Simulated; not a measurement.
# Mn6In6Zr, r2SCAN: a self-consistent calculation at fixed positions

Program: an electronic-structure code (development build), plane waves with its own PAW datasets. The cell is a known structure type with other elements put in, then strained and with its atoms displaced. It was generated, and needn't be a real material.

## Input

Lengths are in Å, energies in eV and positions fractional. Keys for the starting density, mixing and convergence are left out.

```yaml
crystal:
  lattice:
    - [3.056157, 4.876442, -0.150927]
    - [-2.795552, 4.725981, -0.090485]
    - [-0.095259, -0.219667, 8.196899]
  atoms:
    - { symbol: Mn, position: [0.495702, 0.500206, 0.244979] }
    - { symbol: Mn, position: [0.491268, 0.011711, 0.265797] }
    - { symbol: Mn, position: [0.973783, 0.54532, 0.233309] }
    - { symbol: Mn, position: [0.010555, 0.478304, 0.760874] }
    - { symbol: Mn, position: [0.5242, 0.003775, 0.74044] }
    - { symbol: Mn, position: [0.511308, 0.470475, 0.771566] }
    - { symbol: In, position: [0.357196, 0.331384, 0.495726] }
    - { symbol: In, position: [0.661075, 0.657476, 0.506276] }
    - { symbol: Zr, position: [0.96469, 0.005414, 0.502182] }
    - { symbol: In, position: [0.014892, 0.026685, 0.150196] }
    - { symbol: In, position: [0.983584, 0.021822, 0.825855] }
    - { symbol: In, position: [0.317898, 0.361768, 0.016674] }
    - { symbol: In, position: [0.687845, 0.677766, 0.000833] }
kpoints:
  mp_grid: { grid: [4, 4, 3], shift: [0.0, 0.0, 0.0] }
magnetization:
  spin_polarized: false
scf:
  occupations: { method: fermi_dirac }
  lower_state_search: "off"
hamiltonian:
  pseudopotentials: { kind: paw }
  xc: r2scan
basis:
  ecutwfc: 500
```

## Result

- Free energy: -61278.7564 eV per cell, -4713.7505 eV per atom (its zero depends on the PAW datasets)
- Energy extrapolated to zero smearing: -61278.3777 eV per cell
- Valence electrons: 180
- k-points at the start of the run: 26
- Spin: not polarised

Electrons near each atom are the smooth valence density's integral over a sphere (radii in Å: Mn 1.40, In 1.40, Zr 1.40). The spheres may overlap, only waves up to 11 Å⁻¹ are summed, and the values aren't ionic charges.

| Atom | Electrons |
|---|---|
| Mn 1 | 14.60 |
| Mn 2 | 14.53 |
| Mn 3 | 14.55 |
| Mn 4 | 14.45 |
| Mn 5 | 14.50 |
| Mn 6 | 14.54 |
| In 7 | 11.82 |
| In 8 | 11.78 |
| Zr 9 | 9.83 |
| In 10 | 11.60 |
| In 11 | 11.74 |
| In 12 | 11.87 |
| In 13 | 11.84 |

Long-wave Fourier components of the smooth valence density, as its integral over the cell times exp(-iG·r), in electrons:

| h k l | d, Å | Re | Im |
|---|---|---|---|
| 0 0 1 | 8.188 | 4.26 | -0.11 |
| 1 0 0 | 5.109 | -16.9 | 6.10 |
| 0 1 0 | 4.878 | -17.7 | -4.18 |
| 1 1 0 | 4.792 | -16.1 | 5.39 |
| 1 0 -1 | 4.424 | 11.8 | -3.87 |
| 1 0 1 | 4.250 | 3.76 | -0.44 |
| 1 1 -1 | 4.231 | 1.96 | -3.12 |
| 0 1 -1 | 4.208 | -9.99 | -0.99 |
| 0 1 1 | 4.174 | 0.84 | 1.95 |
| 0 0 2 | 4.094 | -35.0 | -1.25 |
| 1 1 1 | 4.046 | 0.13 | -0.28 |
| 1 0 -2 | 3.267 | 6.14 | 3.80 |
| 1 1 -2 | 3.194 | 6.32 | -2.87 |
| 0 1 -2 | 3.151 | 2.05 | 3.74 |

This state isn't known to be the ground state.
